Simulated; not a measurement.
# Mn2O4H4NaScSe2, r2SCAN: a self-consistent calculation at fixed positions

Program: an electronic-structure code (development build), plane waves with its own PAW datasets. The cell is a stack of two films. It was generated, and needn't be a real material.

## Input

Lengths are in Å, energies in eV and positions fractional. Keys for the starting density, mixing and convergence are left out.

```yaml
crystal:
  lattice:
    - [3.525099, 0.000151, -0.000138]
    - [1.762418, -3.051798, -0.00204]
    - [-0.000624, 0.010282, 15.920768]
  atoms:
    - { symbol: Mn, position: [0.631603, 0.962016, 0.024292] }
    - { symbol: Mn, position: [0.631345, 0.972438, 0.252228] }
    - { symbol: O, position: [0.977841, 0.275658, 0.07792] }
    - { symbol: O, position: [0.007609, 0.31525, 0.306857] }
    - { symbol: O, position: [0.31925, 0.632944, 0.202678] }
    - { symbol: O, position: [0.336098, 0.618376, 0.431954] }
    - { symbol: H, position: [0.998098, 0.301099, 0.132298] }
    - { symbol: H, position: [0.936861, 0.32742, 0.356341] }
    - { symbol: H, position: [0.295235, 0.654427, 0.150729] }
    - { symbol: H, position: [0.297488, 0.638516, 0.377794] }
    - { symbol: Na, position: [0.651793, 0.53065, 0.530122] }
    - { symbol: Sc, position: [0.929153, 0.904519, 0.7882] }
    - { symbol: Se, position: [0.670607, 0.56455, 0.90004] }
    - { symbol: Se, position: [0.279518, 0.207984, 0.678594] }
kpoints:
  mp_grid: { grid: [6, 6, 2], shift: [0.0, 0.0, 0.0] }
magnetization:
  spin_polarized: false
scf:
  occupations: { method: methfessel_paxton, width: 0.1363 }
  lower_state_search: "off"
hamiltonian:
  pseudopotentials: { kind: paw }
  xc: r2scan
basis:
  ecutwfc: 500
```

## Result

- Free energy: -24729.3242 eV per cell, -1766.3803 eV per atom (its zero depends on the PAW datasets)
- Energy extrapolated to zero smearing: -24729.3280 eV per cell
- Valence electrons: 110
- k-points at the start of the run: 40
- Spin: not polarised

Electrons near each atom are the smooth valence density's integral over a sphere (radii in Å: Mn 1.40, O 0.95, H 0.66, Na 1.40, Sc 1.40, Se 1.40). The spheres may overlap, only waves up to 11 Å⁻¹ are summed, and the values aren't ionic charges.

| Atom | Electrons |
|---|---|
| Mn 1 | 14.16 |
| Mn 2 | 14.16 |
| O 3 | 5.92 |
| O 4 | 5.98 |
| O 5 | 5.99 |
| O 6 | 5.93 |
| H 7 | 1.34 |
| H 8 | 1.53 |
| H 9 | 1.51 |
| H 10 | 1.37 |
| Na 11 | 8.68 |
| Sc 12 | 9.61 |
| Se 13 | 15.27 |
| Se 14 | 15.16 |

Long-wave Fourier components of the smooth valence density, as its integral over the cell times exp(-iG·r), in electrons:

| h k l | d, Å | Re | Im |
|---|---|---|---|
| 0 0 1 | 15.921 | 13.5 | -0.96 |
| 0 0 2 | 7.960 | -8.91 | 0.48 |
| 0 0 3 | 5.307 | 8.48 | 8.46 |
| 0 0 4 | 3.980 | 15.7 | 1.87 |
| 0 0 5 | 3.184 | -11.9 | -21.9 |
| 1 0 0 | 3.053 | -14.2 | 13.9 |
| 1 1 0 | 3.053 | -13.6 | -7.07 |
| 0 1 0 | 3.052 | 1.79 | 0.62 |
| 1 0 1 | 2.998 | 2.03 | 22.1 |
| 1 1 -1 | 2.998 | -12.7 | 1.77 |
| 0 1 -1 | 2.998 | 6.61 | 9.74 |
| 1 0 -1 | 2.998 | -4.14 | 14.2 |
| 1 1 1 | 2.998 | -1.61 | 0.18 |
| 0 1 1 | 2.997 | 14.3 | 1.61 |

This state isn't known to be the ground state.
